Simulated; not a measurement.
# Sc2Cl2O4H4, r2SCAN: a self-consistent calculation at fixed positions

Program: an electronic-structure code (development build), plane waves with its own PAW datasets. The cell is a known structure type with other elements put in, then strained and with its atoms displaced. It was generated, and needn't be a real material.

## Input

Lengths are in Å, energies in eV and positions fractional. Keys for the starting density, mixing and convergence are left out.

```yaml
crystal:
  lattice:
    - [6.095187, 0.003741, 0.010394]
    - [0.002125, 3.459658, 0.004971]
    - [-1.651517, 0.007937, 6.253043]
  atoms:
    - { symbol: Sc, position: [0.263675, 0.251023, 0.102557] }
    - { symbol: Sc, position: [0.729394, 0.740163, 0.904932] }
    - { symbol: Cl, position: [0.221594, 0.748054, 0.422814] }
    - { symbol: Cl, position: [0.76373, 0.228992, 0.580823] }
    - { symbol: O, position: [0.094077, 0.755108, 0.90658] }
    - { symbol: O, position: [0.906495, 0.203377, 0.114582] }
    - { symbol: H, position: [0.142305, 0.738924, 0.770045] }
    - { symbol: H, position: [0.885427, 0.257931, 0.222914] }
    - { symbol: O, position: [0.534594, 0.734149, 0.183709] }
    - { symbol: O, position: [0.466903, 0.282095, 0.839067] }
    - { symbol: H, position: [0.666182, 0.727135, 0.328581] }
    - { symbol: H, position: [0.369175, 0.256162, 0.714738] }
kpoints:
  mp_grid: { grid: [3, 5, 3], shift: [0.0, 0.0, 0.5] }
magnetization:
  spin_polarized: false
scf:
  occupations: { method: fermi_dirac }
  lower_state_search: "off"
hamiltonian:
  pseudopotentials: { kind: paw }
  xc: r2scan
basis:
  ecutwfc: 500
```

## Result

- Free energy: -8798.8931 eV per cell, -733.2411 eV per atom (its zero depends on the PAW datasets)
- Energy extrapolated to zero smearing: -8798.8931 eV per cell
- Valence electrons: 64
- k-points at the start of the run: 23
- Spin: not polarised

Electrons near each atom are the smooth valence density's integral over a sphere (radii in Å: Sc 1.40, Cl 1.28, O 0.95, H 0.66). The spheres may overlap, only waves up to 11 Å⁻¹ are summed, and the values aren't ionic charges.

| Atom | Electrons |
|---|---|
| Sc 1 | 9.40 |
| Sc 2 | 9.37 |
| Cl 3 | 6.26 |
| Cl 4 | 6.26 |
| O 5 | 5.88 |
| O 6 | 6.11 |
| H 7 | 0.96 |
| H 8 | 1.75 |
| O 9 | 5.78 |
| O 10 | 5.97 |
| H 11 | 0.82 |
| H 12 | 1.33 |

Long-wave Fourier components of the smooth valence density, as its integral over the cell times exp(-iG·r), in electrons:

| h k l | d, Å | Re | Im |
|---|---|---|---|
| 0 0 1 | 6.256 | 18.3 | -1.17 |
| 1 0 0 | 5.896 | -1.90 | 0.09 |
| 1 0 -1 | 4.965 | 6.98 | 0.46 |
| 1 0 1 | 3.833 | -5.77 | -1.00 |
| 0 1 0 | 3.460 | -0.02 | 0.20 |
| 0 0 2 | 3.128 | 3.80 | 0.24 |
| 1 0 -2 | 3.109 | 6.29 | 0.80 |
| 0 1 1 | 3.031 | -1.57 | -1.23 |
| 0 1 -1 | 3.024 | 1.07 | 0.95 |
| 1 1 0 | 2.986 | 0.38 | 1.06 |
| 1 -1 0 | 2.981 | 4.96 | 0.74 |
| 2 0 -1 | 2.973 | 0.33 | 0.37 |
| 2 0 0 | 2.948 | -7.09 | -1.09 |
| 1 -1 -1 | 2.839 | 1.33 | 0.02 |

This state isn't known to be the ground state.
